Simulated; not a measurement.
# Hg4Br4Se4Cu4, a composed functional: a self-consistent calculation at fixed positions

Program: an electronic-structure code (development build), plane waves with its own PAW datasets. The cell is a known structure type with other elements put in, then strained and with its atoms displaced. It was generated, and needn't be a real material.

## Input

Lengths are in Å, energies in eV and positions fractional. Keys for the starting density, mixing and convergence are left out.

```yaml
crystal:
  lattice:
    - [10.217733, 0.03654, 0.032034]
    - [0.033528, 9.241879, -0.051317]
    - [0.013244, -0.023122, 4.206905]
  atoms:
    - { symbol: Hg, position: [0.250602, 0.22571, 0.505447] }
    - { symbol: Hg, position: [0.744865, 0.770868, 0.531482] }
    - { symbol: Br, position: [0.268914, 0.98528, 0.015168] }
    - { symbol: Br, position: [0.751809, 0.015923, 0.00615] }
    - { symbol: Hg, position: [0.500295, 0.491746, 0.459592] }
    - { symbol: Hg, position: [0.009129, 0.491851, 0.521327] }
    - { symbol: Se, position: [0.480497, 0.252592, 0.519714] }
    - { symbol: Se, position: [0.524261, 0.764111, 0.497772] }
    - { symbol: Se, position: [0.974009, 0.751043, 0.515456] }
    - { symbol: Se, position: [0.019692, 0.238078, 0.509176] }
    - { symbol: Br, position: [0.253995, 0.542325, 0.0053] }
    - { symbol: Br, position: [0.760975, 0.466322, 0.978938] }
    - { symbol: Cu, position: [0.567798, 0.218899, 0.982903] }
    - { symbol: Cu, position: [0.424224, 0.792241, 0.987223] }
    - { symbol: Cu, position: [0.065961, 0.793696, 0.971932] }
    - { symbol: Cu, position: [0.917588, 0.214794, 0.998831] }
kpoints:
  mp_grid: { grid: [2, 2, 4], shift: [0.5, 0.0, 0.5] }
magnetization:
  spin_polarized: false
scf:
  occupations: { method: methfessel_paxton, width: 0.0159 }
  lower_state_search: "off"
hamiltonian:
  pseudopotentials: { kind: paw }
  xc: { exchange: { slater: 0.58, pbe: 0.42 }, correlation: pbe }
basis:
  ecutwfc: 420
```

## Result

- Free energy: -113048.4166 eV per cell, -7065.5260 eV per atom (its zero depends on the PAW datasets)
- Energy extrapolated to zero smearing: -113048.4166 eV per cell
- Valence electrons: 248
- k-points at the start of the run: 8
- Spin: not polarised

Electrons near each atom are the smooth valence density's integral over a sphere (radii in Å: Hg 1.40, Br 1.40, Se 1.40, Cu 1.40). The spheres may overlap, only waves up to 11 Å⁻¹ are summed, and the values aren't ionic charges.

| Atom | Electrons |
|---|---|
| Hg 1 | 18.75 |
| Hg 2 | 18.82 |
| Br 3 | 6.06 |
| Br 4 | 6.05 |
| Hg 5 | 18.73 |
| Hg 6 | 18.69 |
| Se 7 | 15.58 |
| Se 8 | 15.36 |
| Se 9 | 15.41 |
| Se 10 | 15.35 |
| Br 11 | 5.97 |
| Br 12 | 5.98 |
| Cu 13 | 18.55 |
| Cu 14 | 18.57 |
| Cu 15 | 18.49 |
| Cu 16 | 18.49 |

Long-wave Fourier components of the smooth valence density, as its integral over the cell times exp(-iG·r), in electrons:

| h k l | d, Å | Re | Im |
|---|---|---|---|
| 1 0 0 | 10.217 | -1.43 | 0.90 |
| 0 1 0 | 9.241 | -12.3 | -2.12 |
| 1 1 0 | 6.879 | -9.50 | 0.56 |
| 1 -1 0 | 6.829 | 8.87 | -0.62 |
| 2 0 0 | 5.109 | 73.7 | 2.83 |
| 0 2 0 | 4.621 | -93.0 | 6.75 |
| 2 1 0 | 4.485 | -23.5 | 1.18 |
| 2 -1 0 | 4.457 | -25.6 | 3.67 |
| 1 2 0 | 4.222 | 2.71 | -7.58 |
| 0 0 1 | 4.207 | -29.1 | 11.1 |
| 1 -2 0 | 4.199 | -0.96 | 1.30 |
| 1 0 1 | 3.899 | -2.51 | 7.30 |
| 1 0 -1 | 3.881 | 1.73 | -5.11 |
| 0 1 -1 | 3.845 | 41.2 | -1.52 |

This state isn't known to be the ground state.
